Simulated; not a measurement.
# Ir8N10H4FeC6Ag3, a composed functional: a self-consistent calculation at fixed positions

Program: an electronic-structure code (development build), plane waves with its own PAW datasets. The cell is a stack of two films. It was generated, and needn't be a real material.

## Input

Lengths are in Å, energies in eV and positions fractional. Keys for the starting density, mixing and convergence are left out.

```yaml
crystal:
  lattice:
    - [6.442569, 0.002116, -0.002817]
    - [-3.223116, -5.581206, 0.006315]
    - [-0.005918, -0.011902, 13.510481]
  atoms:
    - { symbol: Ir, position: [0.138824, 0.243241, 0.207926] }
    - { symbol: Ir, position: [0.961326, 0.427697, 0.043383] }
    - { symbol: Ir, position: [0.13867, 0.787888, 0.20989] }
    - { symbol: Ir, position: [0.662483, 0.286094, 0.201971] }
    - { symbol: Ir, position: [0.687593, 0.793028, 0.209172] }
    - { symbol: Ir, position: [0.505249, 0.974256, 0.04668] }
    - { symbol: Ir, position: [0.989969, 0.94553, 0.052167] }
    - { symbol: Ir, position: [0.509796, 0.429855, 0.044271] }
    - { symbol: "N", position: [0.822039, 0.611659, 0.127986] }
    - { symbol: "N", position: [0.331142, 0.116051, 0.125983] }
    - { symbol: "N", position: [0.826014, 0.116618, 0.122878] }
    - { symbol: "N", position: [0.990508, 0.940895, 0.299563] }
    - { symbol: H, position: [0.489408, 0.942376, 0.297922] }
    - { symbol: H, position: [0.987753, 0.440331, 0.29923] }
    - { symbol: H, position: [0.49163, 0.449319, 0.295646] }
    - { symbol: H, position: [0.329338, 0.61846, 0.127508] }
    - { symbol: "N", position: [0.129899, 0.212003, 0.90593] }
    - { symbol: "N", position: [0.470598, 0.875088, 0.904284] }
    - { symbol: "N", position: [0.789822, 0.529038, 0.90353] }
    - { symbol: "N", position: [0.786461, 0.867539, 0.582674] }
    - { symbol: "N", position: [0.126915, 0.528231, 0.582782] }
    - { symbol: "N", position: [0.468181, 0.214389, 0.580377] }
    - { symbol: Fe, position: [0.126235, 0.873094, 0.743013] }
    - { symbol: C, position: [0.133764, 0.102022, 0.839313] }
    - { symbol: C, position: [0.35827, 0.873945, 0.835235] }
    - { symbol: C, position: [0.913044, 0.653339, 0.839529] }
    - { symbol: C, position: [0.911496, 0.873478, 0.648388] }
    - { symbol: C, position: [0.127985, 0.643525, 0.649815] }
    - { symbol: C, position: [0.351277, 0.097522, 0.64824] }
    - { symbol: Ag, position: [0.129852, 0.379605, 0.442959] }
    - { symbol: Ag, position: [0.62756, 0.878697, 0.44124] }
    - { symbol: Ag, position: [0.623754, 0.360729, 0.441371] }
kpoints:
  mp_grid: { grid: [3, 3, 2], shift: [0.0, 0.0, 0.5] }
magnetization:
  spin_polarized: false
scf:
  occupations: { method: fermi_dirac, width: 0.0108 }
  lower_state_search: "off"
hamiltonian:
  pseudopotentials: { kind: paw }
  xc: { exchange: pbe, correlation: lda }
basis:
  ecutwfc: 420
```

## Result

- Free energy: -129120.0405 eV per cell, -4035.0013 eV per atom (its zero depends on the PAW datasets)
- Energy extrapolated to zero smearing: -129120.0356 eV per cell
- Valence electrons: 287
- k-points at the start of the run: 9
- Spin: not polarised

Electrons near each atom are the smooth valence density's integral over a sphere (radii in Å: Ir 1.40, N 1.02, H 0.66, Fe 1.40, C 1.06, Ag 1.40). The spheres may overlap, only waves up to 11 Å⁻¹ are summed, and the values aren't ionic charges.

| Atom | Electrons |
|---|---|
| Ir 1 | 16.02 |
| Ir 2 | 15.88 |
| Ir 3 | 16.01 |
| Ir 4 | 16.07 |
| Ir 5 | 16.03 |
| Ir 6 | 16.11 |
| Ir 7 | 16.03 |
| Ir 8 | 15.89 |
| N 9 | 5.09 |
| N 10 | 5.06 |
| N 11 | 5.09 |
| N 12 | 4.74 |
| H 13 | 0.57 |
| H 14 | 0.56 |
| H 15 | 0.56 |
| H 16 | 0.55 |
| N 17 | 5.35 |
| N 18 | 5.42 |
| N 19 | 5.32 |
| N 20 | 5.29 |
| N 21 | 5.35 |
| N 22 | 5.31 |
| Fe 23 | 17.16 |
| C 24 | 4.64 |
| C 25 | 4.56 |
| C 26 | 4.59 |
| C 27 | 4.56 |
| C 28 | 4.58 |
| C 29 | 4.53 |
| Ag 30 | 17.88 |
| Ag 31 | 17.86 |
| Ag 32 | 17.89 |

Long-wave Fourier components of the smooth valence density, as its integral over the cell times exp(-iG·r), in electrons:

| h k l | d, Å | Re | Im |
|---|---|---|---|
| 0 0 1 | 13.511 | 35.1 | -70.3 |
| 0 0 2 | 6.755 | 20.2 | -41.0 |
| 1 -1 0 | 5.581 | 4.25 | -19.5 |
| 0 1 0 | 5.580 | 17.1 | -3.75 |
| 1 0 0 | 5.578 | 13.7 | 7.84 |
| 1 -1 -1 | 5.161 | -18.4 | -14.4 |
| 0 1 1 | 5.161 | -8.46 | 10.3 |
| 1 0 1 | 5.156 | 37.0 | 8.16 |
| 1 0 -1 | 5.156 | -15.7 | -10.0 |
| 1 -1 1 | 5.155 | 17.2 | -30.0 |
| 0 1 -1 | 5.154 | 33.5 | -4.76 |
| 0 0 3 | 4.503 | -31.7 | -35.5 |
| 1 -1 -2 | 4.306 | 10.7 | 29.4 |
| 0 1 2 | 4.306 | -22.3 | -38.5 |

This state isn't known to be the ground state.
